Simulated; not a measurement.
# K4Ag2P2, a composed functional: a self-consistent calculation at fixed positions

Program: an electronic-structure code (development build), plane waves with its own PAW datasets. The cell is a known structure type with other elements put in, at an estimated volume. It was generated, and needn't be a real material.

## Input

Lengths are in Å, energies in eV and positions fractional. Keys for the starting density, mixing and convergence are left out.

```yaml
crystal:
  lattice:
    - [4.956979, 3.918091, 0.0]
    - [4.956979, -3.918091, 0.0]
    - [0.0, 0.0, -5.95629]
  atoms:
    - { symbol: K, position: [0.6873, 0.9699, 0.753] }
    - { symbol: K, position: [0.3127, 0.0301, 0.253] }
    - { symbol: K, position: [0.9699, 0.6873, 0.247] }
    - { symbol: K, position: [0.0301, 0.3127, 0.747] }
    - { symbol: Ag, position: [0.4982, 0.4982, 0.0] }
    - { symbol: Ag, position: [0.5018, 0.5018, 0.5] }
    - { symbol: P, position: [0.2419, 0.7581, 0.75] }
    - { symbol: P, position: [0.7581, 0.2419, 0.25] }
kpoints:
  mp_grid: { grid: [3, 3, 3], shift: [0.5, 0.5, 0.0] }
magnetization:
  spin_polarized: false
scf:
  occupations: { method: fermi_dirac }
  lower_state_search: "off"
hamiltonian:
  pseudopotentials: { kind: paw }
  xc: { exchange: r2scan, correlation: pbesol }
basis:
  ecutwfc: 500
```

## Result

- Free energy: -22935.1598 eV per cell, -2866.8950 eV per atom (its zero depends on the PAW datasets)
- Energy extrapolated to zero smearing: -22935.1598 eV per cell
- Valence electrons: 84
- k-points at the start of the run: 8
- Spin: not polarised

Electrons near each atom are the smooth valence density's integral over a sphere (radii in Å: K 1.40, Ag 1.40, P 1.39). The spheres may overlap, only waves up to 11 Å⁻¹ are summed, and the values aren't ionic charges.

| Atom | Electrons |
|---|---|
| K 1 | 7.84 |
| K 2 | 7.84 |
| K 3 | 7.84 |
| K 4 | 7.84 |
| Ag 5 | 18.11 |
| Ag 6 | 18.11 |
| P 7 | 4.43 |
| P 8 | 4.43 |

Long-wave Fourier components of the smooth valence density, as the integral over the cell of the density times exp(-iG·r), in electrons:

| h k l | d, Å | Re | Im |
|---|---|---|---|
| 0 1 0 | 6.148 | -24.8 | 0.00 |
| 1 0 0 | 6.148 | -24.8 | 0.00 |
| 1 1 0 | 4.957 | 24.6 | 0.00 |
| 0 1 1 | 4.278 | 2.93 | -0.08 |
| 0 1 -1 | 4.278 | -2.93 | -0.08 |
| 1 0 1 | 4.278 | -2.93 | -0.08 |
| 1 0 -1 | 4.278 | 2.93 | -0.08 |
| 1 -1 0 | 3.918 | 18.5 | 0.00 |
| 1 1 1 | 3.810 | 0.00 | 1.04 |
| 1 1 -1 | 3.810 | 0.00 | 1.04 |
| 1 -1 1 | 3.273 | -20.7 | 0.00 |
| 1 -1 -1 | 3.273 | 20.7 | 0.00 |
| 0 2 0 | 3.074 | 24.4 | 0.00 |
| 2 0 0 | 3.074 | 24.4 | 0.00 |

This state isn't known to be the ground state.
